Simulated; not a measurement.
# Hf2As4, PBE with spin-orbit coupling: a self-consistent calculation at fixed positions

Program: an electronic-structure code (development build), plane waves with its own PAW datasets. The cell is a known structure type with other elements put in, at an estimated volume. It was generated, and needn't be a real material.

## Input

Lengths are in Å, energies in eV and positions fractional. Keys for the starting density, mixing and convergence are left out.

```yaml
crystal:
  lattice:
    - [0.0, 3.474285, 0.0]
    - [4.791976, -1.737143, 0.0]
    - [-0.872735, 1.737143, -6.949859]
  atoms:
    - { symbol: Hf, position: [0.1574, 0.1183, 0.8035] }
    - { symbol: Hf, position: [0.8426, 0.8817, 0.1965] }
    - { symbol: As, position: [0.4059, 0.7034, 0.8916] }
    - { symbol: As, position: [0.5941, 0.2966, 0.1084] }
    - { symbol: As, position: [0.86, 0.248, 0.528] }
    - { symbol: As, position: [0.14, 0.752, 0.472] }
kpoints:
  mp_grid: { grid: [6, 4, 3], shift: [0.0, 0.5, 0.5] }
magnetization:
  noncollinear: true
  spin_orbit: true
scf:
  occupations: { method: gaussian, width: 0.1692 }
hamiltonian:
  pseudopotentials: { kind: paw_fr }
  xc: pbe
basis:
  ecutwfc: 420
```

## Result

- Free energy: -50908.4759 eV per cell, -8484.7460 eV per atom (its zero depends on the PAW datasets)
- Energy extrapolated to zero smearing: -50908.4458 eV per cell
- Valence electrons: 112
- k-points at the start of the run: 36
- Spin: spinor wavefunctions, with every site's spin moment under 0.01 μB

Electrons near each atom are the smooth valence density's integral over a sphere (radii in Å: Hf 1.40, As 1.40). The spheres may overlap, only waves up to 11 Å⁻¹ are summed, and the values aren't ionic charges.

| Atom | Electrons |
|---|---|
| Hf 1 | 24.11 |
| Hf 2 | 24.11 |
| As 3 | 14.19 |
| As 4 | 14.19 |
| As 5 | 14.14 |
| As 6 | 14.14 |

Long-wave Fourier components of the smooth valence density, as the integral over the cell of the density times exp(-iG·r), in electrons:

| h k l | d, Å | Re | Im |
|---|---|---|---|
| 0 0 1 | 6.950 | 10.0 | 0.00 |
| 0 1 0 | 4.755 | 25.0 | 0.00 |
| 0 1 -1 | 4.174 | -11.8 | 0.00 |
| 0 1 1 | 3.714 | 19.5 | 0.00 |
| 0 0 2 | 3.475 | -4.58 | 0.00 |
| 1 0 0 | 3.208 | 15.8 | 0.00 |
| 1 -1 1 | 3.208 | 15.8 | 0.00 |
| 1 -1 0 | 3.147 | 12.9 | 0.00 |
| 1 0 1 | 3.147 | 12.9 | 0.00 |
| 0 1 -2 | 2.989 | -9.75 | 0.00 |
| 1 0 -1 | 2.723 | -47.6 | 0.00 |
| 1 -1 2 | 2.723 | -47.6 | 0.00 |
| 0 1 2 | 2.652 | -29.4 | 0.00 |
| 1 0 2 | 2.616 | 25.3 | 0.00 |

This state isn't known to be the ground state.
